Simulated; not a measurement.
# AsC3H7, LC-ωPBE: a self-consistent calculation at fixed positions

Program: an electronic-structure code (development build), plane waves with its own PAW datasets. The system is an isolated atom, molecule or cluster in a periodic box.

## Input

Lengths are in Å, energies in eV and positions fractional. Keys for the starting density, mixing and convergence are left out.

```yaml
crystal:
  lattice:
    - [14.291466, 0.0, 0.0]
    - [0.0, 14.880653, 0.0]
    - [0.0, 0.0, 17.027254]
  atoms:
    - { symbol: As, position: [0.447517928, 0.480260048, 0.401314841] }
    - { symbol: C, position: [0.524352614, 0.544912696, 0.478379776] }
    - { symbol: C, position: [0.531924141, 0.491704306, 0.552482105] }
    - { symbol: C, position: [0.463106181, 0.496194854, 0.606763769] }
    - { symbol: H, position: [0.461602349, 0.388737915, 0.437163113] }
    - { symbol: H, position: [0.522926644, 0.46989674, 0.339730288] }
    - { symbol: H, position: [0.595235787, 0.556715549, 0.45379751] }
    - { symbol: H, position: [0.491945988, 0.611262085, 0.490844564] }
    - { symbol: H, position: [0.59151619, 0.452302989, 0.563231912] }
    - { symbol: H, position: [0.404764213, 0.539435243, 0.595525043] }
    - { symbol: H, position: [0.469332633, 0.457585405, 0.660269712] }
kpoints:
  mp_grid: { grid: [1, 1, 1], shift: [0, 0, 0] }
magnetization:
  spin_polarized: false
scf:
  occupations: { method: fixed }
hamiltonian:
  pseudopotentials: { kind: paw }
  xc: lc_wpbe
basis:
  ecutwfc: 420
```

## Result

- Free energy: -5722.9233 eV per cell, -520.2658 eV per atom (its zero depends on the PAW datasets)
- Valence electrons: 34
- k-points at the start of the run: 1
- Spin: not polarised

Electrons near each atom are the smooth valence density's integral over a sphere (radii in Å: As 1.40, C 1.06, H 0.66). The spheres may overlap, only waves up to 11 Å⁻¹ are summed, and the values aren't ionic charges.

| Atom | Electrons |
|---|---|
| As 1 | 14.53 |
| C 2 | 4.50 |
| C 3 | 4.65 |
| C 4 | 4.59 |
| H 5 | 0.71 |
| H 6 | 0.71 |
| H 7 | 0.86 |
| H 8 | 0.85 |
| H 9 | 0.93 |
| H 10 | 0.90 |
| H 11 | 0.88 |

Long-wave Fourier components of the smooth valence density, as its integral over the cell times exp(-iG·r), in electrons:

| h k l | d, Å | Re | Im |
|---|---|---|---|
| 0 0 1 | 17.027 | -28.3 | -5.19 |
| 0 1 0 | 14.881 | -32.4 | -1.19 |
| 1 0 0 | 14.291 | -31.7 | -4.14 |
| 0 1 1 | 11.205 | 26.1 | 5.57 |
| 0 1 -1 | 11.205 | 27.8 | -4.33 |
| 1 0 1 | 10.947 | 24.5 | 7.78 |
| 1 0 -1 | 10.947 | 28.3 | -1.82 |
| 1 1 0 | 10.308 | 29.4 | 5.13 |
| 1 -1 0 | 10.308 | 31.0 | 2.92 |
| 1 1 1 | 8.818 | -21.7 | -7.54 |
| 1 1 -1 | 8.818 | -27.1 | 0.61 |
| 1 -1 1 | 8.818 | -24.7 | -7.40 |
| 1 -1 -1 | 8.818 | -26.9 | 2.73 |
| 0 0 2 | 8.514 | 14.5 | 8.18 |

This state isn't known to be the ground state.
